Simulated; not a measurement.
# Bi2Co2F6, PBE +U: a self-consistent calculation at fixed positions

Program: an electronic-structure code (development build), plane waves with its own PAW datasets. The cell is a known structure type with other elements put in, at an estimated volume. It was generated, and needn't be a real material.

## Input

Lengths are in Å, energies in eV and positions fractional. Keys for the starting density, mixing and convergence are left out.

```yaml
crystal:
  lattice:
    - [5.73314027, 0.0, 0.0]
    - [-2.86657014, 4.96504824, 0.0]
    - [0.0, -3.31002854, 4.75796159]
  atoms:
    - { symbol: Bi, position: [0.0, 0.0, 0.0] }
    - { symbol: Bi, position: [0.5, 0.0, 0.5] }
    - { symbol: Co, position: [0.22155, 0.4431, 0.66465], spin: 3.0 }
    - { symbol: Co, position: [0.72155, 0.4431, 0.16465], spin: 3.0 }
    - { symbol: F, position: [0.40199, 0.92428, 0.86017] }
    - { symbol: F, position: [0.93589, 0.33788, 0.86017] }
    - { symbol: F, position: [0.52229, 0.45818, 0.86017] }
    - { symbol: F, position: [0.43589, 0.45818, 0.36017] }
    - { symbol: F, position: [0.02229, 0.92428, 0.36017] }
    - { symbol: F, position: [0.90199, 0.33788, 0.36017] }
kpoints:
  mp_grid: { grid: [4, 5, 4], shift: [0.0, 0.0, 0.0] }
magnetization:
  spin_polarized: true
scf:
  occupations: { method: fermi_dirac }
hamiltonian:
  pseudopotentials: { kind: paw }
  xc: pbe
  hubbard:
    projectors: all-electron-ortho-atomic
    sites: [{ species: Co, l: d, u_eff: 6.76 }]
    double_counting: amf
basis:
  ecutwfc: 420
```

## Result

- Free energy: -39897.8410 eV per cell, -3989.7841 eV per atom (its zero depends on the PAW datasets)
- Energy extrapolated to zero smearing: -39897.7827 eV per cell
- Valence electrons: 106
- k-points at the start of the run: 42
- Spin: collinear
- Total spin moment of the cell: about 1.9 μB

Electrons near each atom are the smooth valence density's integral over a sphere (radii in Å: Bi 1.40, Co 1.39, F 0.96). The spheres may overlap, only waves up to 11 Å⁻¹ are summed, and the values aren't ionic charges. The spin moments are the program's own, from other spheres that don't overlap.

| Atom | Electrons | Spin moment, μB |
|---|---|---|
| Bi 1 | 12.72 | 0.00 |
| Bi 2 | 12.72 | 0.00 |
| Co 3 | 16.31 | 0.86 |
| Co 4 | 16.31 | 0.86 |
| F 5 | 6.74 | 0.02 |
| F 6 | 6.74 | 0.03 |
| F 7 | 6.73 | 0.02 |
| F 8 | 6.74 | 0.03 |
| F 9 | 6.73 | 0.02 |
| F 10 | 6.74 | 0.02 |

Long-wave Fourier components of the smooth valence density, as its integral over the cell times exp(-iG·r), in electrons:

| h k l | d, Å | Re | Im |
|---|---|---|---|
| 0 1 0 | 4.076 | -13.1 | -17.6 |
| 1 0 -1 | 4.076 | -13.1 | 17.6 |
| 1 -1 1 | 4.076 | -13.1 | -17.6 |
| 0 1 -2 | 2.898 | 27.8 | -8.37 |
| 1 0 1 | 2.898 | 27.8 | 8.36 |
| 1 -1 -1 | 2.898 | 27.8 | -8.37 |
| 1 1 -1 | 2.867 | 27.4 | 0.00 |
| 1 -2 1 | 2.867 | 27.4 | 0.00 |
| 2 -1 0 | 2.867 | 27.4 | 0.00 |
| 1 1 0 | 2.455 | 10.4 | -8.59 |
| 1 1 -2 | 2.455 | -10.5 | -8.67 |
| 1 -2 0 | 2.455 | -10.4 | -8.63 |
| 1 -2 2 | 2.455 | 10.4 | -8.63 |
| 2 -1 -1 | 2.455 | 10.5 | 8.67 |

A later search on this cell and these settings reached a state 2.6 meV per atom lower, so the state above isn't the ground state.
